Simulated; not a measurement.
# La2Si4Al2, r2SCAN: a self-consistent calculation at fixed positions

Program: an electronic-structure code (development build), plane waves with its own PAW datasets. The cell matches entry 7222181 of the Crystallography Open Database, at 0.999 times its volume per atom.

## Input

Lengths are in Å, energies in eV and positions fractional. Keys for the starting density, mixing and convergence are left out.

```yaml
crystal:
  lattice:
    - [2.097157, 3.632381, 0.0]
    - [-2.097157, 3.632381, 0.0]
    - [0.0, 0.0, 11.432406]
  atoms:
    - { symbol: La, position: [0.0, 0.0, 0.1867] }
    - { symbol: La, position: [0.0, 0.0, 0.8133] }
    - { symbol: Si, position: [0.3333, 0.3334, 0.9935] }
    - { symbol: Si, position: [0.6667, 0.6666, 0.0065] }
    - { symbol: Si, position: [0.3333, 0.3334, 0.3593] }
    - { symbol: Si, position: [0.6667, 0.6666, 0.6407] }
    - { symbol: Al, position: [0.3333, 0.3334, 0.583] }
    - { symbol: Al, position: [0.6667, 0.6666, 0.417] }
kpoints:
  mp_grid: { grid: [5, 5, 2], shift: [0.0, 0.0, 0.5] }
magnetization:
  spin_polarized: false
scf:
  occupations: { method: fermi_dirac }
  lower_state_search: "off"
hamiltonian:
  pseudopotentials: { kind: paw }
  xc: r2scan
basis:
  ecutwfc: 500
```

## Result

- Free energy: -16170.9372 eV per cell, -2021.3672 eV per atom (its zero depends on the PAW datasets)
- Energy extrapolated to zero smearing: -16170.8776 eV per cell
- Valence electrons: 44
- k-points at the start of the run: 15
- Spin: not polarised

Electrons near each atom are the smooth valence density's integral over a sphere (radii in Å: La 1.40, Si 1.40, Al 1.40). The spheres may overlap, only waves up to 11 Å⁻¹ are summed, and the values aren't ionic charges.

| Atom | Electrons |
|---|---|
| La 1 | 8.22 |
| La 2 | 8.22 |
| Si 3 | 3.48 |
| Si 4 | 3.48 |
| Si 5 | 3.52 |
| Si 6 | 3.52 |
| Al 7 | 2.15 |
| Al 8 | 2.15 |

Long-wave Fourier components of the smooth valence density, as its integral over the cell times exp(-iG·r), in electrons:

| h k l | d, Å | Re | Im |
|---|---|---|---|
| 0 0 1 | 11.432 | 5.87 | 0.00 |
| 0 0 2 | 5.716 | -4.72 | 0.00 |
| 0 0 3 | 3.811 | -3.54 | 0.00 |
| 0 1 0 | 3.632 | 6.14 | 0.00 |
| 1 0 0 | 3.632 | 6.15 | 0.00 |
| 1 1 0 | 3.632 | 6.15 | 0.00 |
| 0 1 1 | 3.462 | 2.69 | 0.00 |
| 0 1 -1 | 3.462 | 5.35 | 0.00 |
| 1 1 1 | 3.462 | 5.35 | 0.00 |
| 1 1 -1 | 3.462 | 2.69 | 0.00 |
| 1 0 1 | 3.462 | 2.69 | 0.00 |
| 1 0 -1 | 3.462 | 5.35 | 0.00 |
| 0 1 2 | 3.066 | -5.47 | 0.00 |
| 0 1 -2 | 3.066 | -8.33 | 0.00 |

This state isn't known to be the ground state.
